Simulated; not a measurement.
# Ca2Pd4O6, r2SCAN: a self-consistent calculation at fixed positions

Program: an electronic-structure code (development build), plane waves with its own PAW datasets. The cell is a known structure type with other elements put in, then strained and with its atoms displaced. It was generated, and needn't be a real material.

## Input

Lengths are in Å, energies in eV and positions fractional. Keys for the starting density, mixing and convergence are left out.

```yaml
crystal:
  lattice:
    - [9.365252, -0.004524, 0.019912]
    - [-0.001888, 4.006603, -0.051072]
    - [0.007015, -0.043119, 3.464871]
  atoms:
    - { symbol: Ca, position: [0.24747, 0.239368, 0.337062] }
    - { symbol: Ca, position: [0.750133, 0.7456, 0.657014] }
    - { symbol: Pd, position: [0.078982, 0.7417, 0.848051] }
    - { symbol: Pd, position: [0.41318, 0.751058, 0.835901] }
    - { symbol: Pd, position: [0.582434, 0.242221, 0.151341] }
    - { symbol: Pd, position: [0.911629, 0.254164, 0.152943] }
    - { symbol: O, position: [0.074577, 0.24154, 0.87998] }
    - { symbol: O, position: [0.42058, 0.242184, 0.870153] }
    - { symbol: O, position: [0.575538, 0.746578, 0.11367] }
    - { symbol: O, position: [0.923026, 0.746101, 0.130613] }
    - { symbol: O, position: [0.250719, 0.751912, 0.578843] }
    - { symbol: O, position: [0.751073, 0.251263, 0.420829] }
kpoints:
  mp_grid: { grid: [2, 5, 5], shift: [0.0, 0.0, 0.5] }
magnetization:
  spin_polarized: false
scf:
  occupations: { method: fermi_dirac }
  lower_state_search: "off"
hamiltonian:
  pseudopotentials: { kind: paw }
  xc: r2scan
basis:
  ecutwfc: 500
```

## Result

- Free energy: -34992.4742 eV per cell, -2916.0395 eV per atom (its zero depends on the PAW datasets)
- Energy extrapolated to zero smearing: -34992.4549 eV per cell
- Valence electrons: 128
- k-points at the start of the run: 26
- Spin: not polarised

Electrons near each atom are the smooth valence density's integral over a sphere (radii in Å: Ca 1.40, Pd 1.40, O 0.95). The spheres may overlap, only waves up to 11 Å⁻¹ are summed, and the values aren't ionic charges.

| Atom | Electrons |
|---|---|
| Ca 1 | 8.89 |
| Ca 2 | 8.91 |
| Pd 3 | 18.50 |
| Pd 4 | 18.58 |
| Pd 5 | 18.40 |
| Pd 6 | 18.64 |
| O 7 | 5.93 |
| O 8 | 5.91 |
| O 9 | 5.92 |
| O 10 | 5.96 |
| O 11 | 6.01 |
| O 12 | 6.02 |

Long-wave Fourier components of the smooth valence density, as its integral over the cell times exp(-iG·r), in electrons:

| h k l | d, Å | Re | Im |
|---|---|---|---|
| 1 0 0 | 9.365 | 0.31 | 0.41 |
| 2 0 0 | 4.683 | 15.3 | 1.37 |
| 0 1 0 | 4.006 | 0.27 | 0.02 |
| 1 -1 0 | 3.684 | -16.0 | -0.95 |
| 1 1 0 | 3.682 | 12.9 | -0.34 |
| 0 0 1 | 3.464 | 27.0 | 0.51 |
| 1 0 1 | 3.253 | 21.1 | -0.16 |
| 1 0 -1 | 3.244 | -20.1 | 1.01 |
| 3 0 0 | 3.122 | 0.39 | 0.00 |
| 2 -1 0 | 3.045 | -0.02 | -0.92 |
| 2 1 0 | 3.043 | -0.48 | 0.48 |
| 2 0 1 | 2.790 | 31.3 | 0.35 |
| 2 0 -1 | 2.779 | 32.3 | -1.26 |
| 0 1 -1 | 2.653 | 35.3 | -0.21 |

This state isn't known to be the ground state.
